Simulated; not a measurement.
# Ir2, a composed functional: a self-consistent calculation at fixed positions

Program: an electronic-structure code (development build), plane waves with its own PAW datasets. The cell is a known structure type with other elements put in, at an estimated volume. It was generated, and needn't be a real material.

## Input

Lengths are in Å, energies in eV and positions fractional. Keys for the starting density, mixing and convergence are left out.

```yaml
crystal:
  lattice:
    - [1.378165, 2.38705, 0.0]
    - [-1.378165, 2.38705, 0.0]
    - [0.0, 0.0, 4.352366]
  atoms:
    - { symbol: Ir, position: [0.33333, 0.33334, 0.25] }
    - { symbol: Ir, position: [0.66666, 0.66667, 0.75] }
kpoints:
  mp_grid: { grid: [7, 7, 4], shift: [0.0, 0.0, 0.5] }
magnetization:
  spin_polarized: false
scf:
  occupations: { method: gaussian, width: 0.0353 }
  lower_state_search: "off"
hamiltonian:
  pseudopotentials: { kind: paw }
  xc:
    exchange: { pbe: { weight: 1.0, kappa: 0.917, mu: 0.1591 } }
    correlation: lda
basis:
  ecutwfc: 420
```

## Result

- Free energy: -23864.8304 eV per cell, -11932.4152 eV per atom (its zero depends on the PAW datasets)
- Energy extrapolated to zero smearing: -23864.8286 eV per cell
- Valence electrons: 34
- k-points at the start of the run: 16
- Spin: not polarised

Electrons near each atom are the smooth valence density's integral over a sphere (radii in Å: Ir 1.40). The spheres may overlap, only waves up to 11 Å⁻¹ are summed, and the values aren't ionic charges.

| Atom | Electrons |
|---|---|
| Ir 1 | 16.21 |
| Ir 2 | 16.21 |

Long-wave Fourier components of the smooth valence density, as its integral over the cell times exp(-iG·r), in electrons:

| h k l | d, Å | Re | Im |
|---|---|---|---|
| 0 1 0 | 2.387 | -7.57 | 0.00 |
| 1 0 0 | 2.387 | -7.57 | 0.00 |
| 1 1 0 | 2.387 | -7.57 | 0.00 |
| 0 0 2 | 2.176 | -13.1 | 0.00 |
| 0 1 1 | 2.093 | -10.7 | 0.00 |
| 0 1 -1 | 2.093 | 10.7 | 0.00 |
| 1 0 1 | 2.093 | -10.7 | 0.00 |
| 1 0 -1 | 2.093 | 10.7 | 0.00 |
| 1 1 1 | 2.093 | 10.7 | 0.00 |
| 1 1 -1 | 2.093 | -10.7 | 0.00 |
| 0 1 2 | 1.608 | 3.51 | 0.00 |
| 0 1 -2 | 1.608 | 3.51 | 0.00 |
| 1 0 2 | 1.608 | 3.51 | 0.00 |
| 1 0 -2 | 1.608 | 3.51 | 0.00 |

This state isn't known to be the ground state.
